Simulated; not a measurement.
# Dy4S6, PBE: a self-consistent calculation at fixed positions

Program: an electronic-structure code (development build), plane waves with its own PAW datasets. The cell is a known structure type with other elements put in, at an estimated volume. It was generated, and needn't be a real material.

## Input

Lengths are in Å, energies in eV and positions fractional. Keys for the starting density, mixing and convergence are left out.

```yaml
crystal:
  lattice:
    - [6.895397, 0.0, 0.0]
    - [-3.447699, 1.990526, 6.193092]
    - [-3.447699, -5.971589, 0.0]
  atoms:
    - { symbol: Dy, position: [0.70014, 0.05021, 0.35007], spin: 5.0 }
    - { symbol: Dy, position: [0.29986, 0.44979, 0.14993], spin: 5.0 }
    - { symbol: Dy, position: [0.29986, 0.94979, 0.64993], spin: 5.0 }
    - { symbol: Dy, position: [0.70014, 0.55021, 0.85007], spin: 5.0 }
    - { symbol: S, position: [0.8026, 0.75, 0.25] }
    - { symbol: S, position: [0.1974, 0.75, 0.9474] }
    - { symbol: S, position: [0.5, 0.75, 0.5526] }
    - { symbol: S, position: [0.1974, 0.25, 0.75] }
    - { symbol: S, position: [0.8026, 0.25, 0.0526] }
    - { symbol: S, position: [0.5, 0.25, 0.4474] }
kpoints:
  mp_grid: { grid: [4, 3, 3], shift: [0.0, 0.0, 0.0] }
magnetization:
  spin_polarized: true
scf:
  occupations: { method: fermi_dirac }
hamiltonian:
  pseudopotentials: { kind: paw }
  xc: pbe
basis:
  ecutwfc: 420
```

## Result

- Free energy: -47853.4897 eV per cell, -4785.3490 eV per atom (its zero depends on the PAW datasets)
- Energy extrapolated to zero smearing: -47853.1928 eV per cell
- Valence electrons: 116
- k-points at the start of the run: 19
- Spin: collinear
- Total spin moment of the cell: about 20.0 μB

Electrons near each atom are the smooth valence density's integral over a sphere (radii in Å: Dy 1.40, S 1.32). The spheres may overlap, only waves up to 11 Å⁻¹ are summed, and the values aren't ionic charges. The spin moments are the program's own, from other spheres that don't overlap.

| Atom | Electrons | Spin moment, μB |
|---|---|---|
| Dy 1 | 17.72 | 4.81 |
| Dy 2 | 17.72 | 4.81 |
| Dy 3 | 17.72 | 4.81 |
| Dy 4 | 17.72 | 4.81 |
| S 5 | 5.41 | 0.07 |
| S 6 | 5.41 | 0.07 |
| S 7 | 5.41 | 0.07 |
| S 8 | 5.41 | 0.07 |
| S 9 | 5.41 | 0.07 |
| S 10 | 5.41 | 0.07 |

Long-wave Fourier components of the smooth valence density, as the integral over the cell of the density times exp(-iG·r), in electrons:

| h k l | d, Å | Re | Im |
|---|---|---|---|
| 0 1 -1 | 5.023 | -23.3 | 0.00 |
| 1 0 0 | 5.023 | -23.3 | 0.00 |
| 1 -1 -1 | 5.023 | -23.3 | 0.00 |
| 1 -2 0 | 3.666 | -43.3 | 0.00 |
| 0 1 1 | 3.666 | -43.3 | 0.00 |
| 1 1 -1 | 3.666 | -43.3 | 0.00 |
| 2 -1 -1 | 3.448 | 45.2 | 0.00 |
| 1 0 -2 | 3.448 | 45.2 | 0.00 |
| 1 -1 1 | 3.448 | 45.2 | 0.00 |
| 0 2 0 | 3.096 | 24.5 | 0.00 |
| 2 0 -1 | 3.012 | -13.5 | 0.00 |
| 2 -2 -1 | 3.012 | 13.6 | 0.00 |
| 1 0 1 | 3.012 | 13.5 | 0.00 |
| 1 1 -2 | 3.012 | 13.6 | 0.00 |

This state isn't known to be the ground state. An open f shell has many self-consistent states, and a run often ends in a higher one.
